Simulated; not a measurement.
# PdHf2, PBE: a self-consistent calculation at fixed positions

Program: an electronic-structure code (development build), plane waves with its own PAW datasets. The cell matches entry 1522586 of the Crystallography Open Database, at 1.044 times its volume per atom.

## Input

Lengths are in Å, energies in eV and positions fractional. Keys for the starting density, mixing and convergence are left out.

```yaml
crystal:
  lattice:
    - [0.0, 3.29804, 0.0]
    - [3.29804, 0.0, 0.0]
    - [1.64902, 1.64902, -5.610523]
  atoms:
    - { symbol: Pd, position: [0.0, 0.0, 0.0] }
    - { symbol: Hf, position: [0.33, 0.33, 0.34] }
    - { symbol: Hf, position: [0.67, 0.67, 0.66] }
kpoints:
  mp_grid: { grid: [6, 6, 3], shift: [0.5, 0.5, 0.0] }
magnetization:
  spin_polarized: false
scf:
  occupations: { method: fermi_dirac }
  lower_state_search: "off"
hamiltonian:
  pseudopotentials: { kind: paw }
  xc: pbe
basis:
  ecutwfc: 420
```

## Result

- Free energy: -38416.8222 eV per cell, -12805.6074 eV per atom (its zero depends on the PAW datasets)
- Energy extrapolated to zero smearing: -38416.7867 eV per cell
- Valence electrons: 70
- k-points at the start of the run: 33
- Spin: not polarised

Electrons near each atom are the smooth valence density's integral over a sphere (radii in Å: Pd 1.40, Hf 1.40). The spheres may overlap, only waves up to 11 Å⁻¹ are summed, and the values aren't ionic charges.

| Atom | Electrons |
|---|---|
| Pd 1 | 17.24 |
| Hf 2 | 24.00 |
| Hf 3 | 24.00 |

Long-wave Fourier components of the smooth valence density, as its integral over the cell times exp(-iG·r), in electrons:

| h k l | d, Å | Re | Im |
|---|---|---|---|
| 0 0 1 | 5.611 | -8.71 | 0.00 |
| 0 1 0 | 3.164 | -5.13 | 0.00 |
| 0 1 1 | 3.164 | -5.12 | 0.00 |
| 1 0 0 | 3.164 | -5.13 | 0.00 |
| 1 0 1 | 3.164 | -5.12 | 0.00 |
| 0 0 2 | 2.805 | -2.97 | 0.00 |
| 0 1 2 | 2.474 | 39.6 | 0.00 |
| 0 1 -1 | 2.474 | 39.6 | 0.00 |
| 1 0 2 | 2.474 | 39.6 | 0.00 |
| 1 0 -1 | 2.474 | 39.6 | 0.00 |
| 1 1 1 | 2.332 | 37.4 | 0.00 |
| 1 -1 0 | 2.332 | 37.4 | 0.00 |
| 1 1 0 | 2.153 | -5.85 | 0.00 |
| 1 1 2 | 2.153 | -5.84 | 0.00 |

This state isn't known to be the ground state.
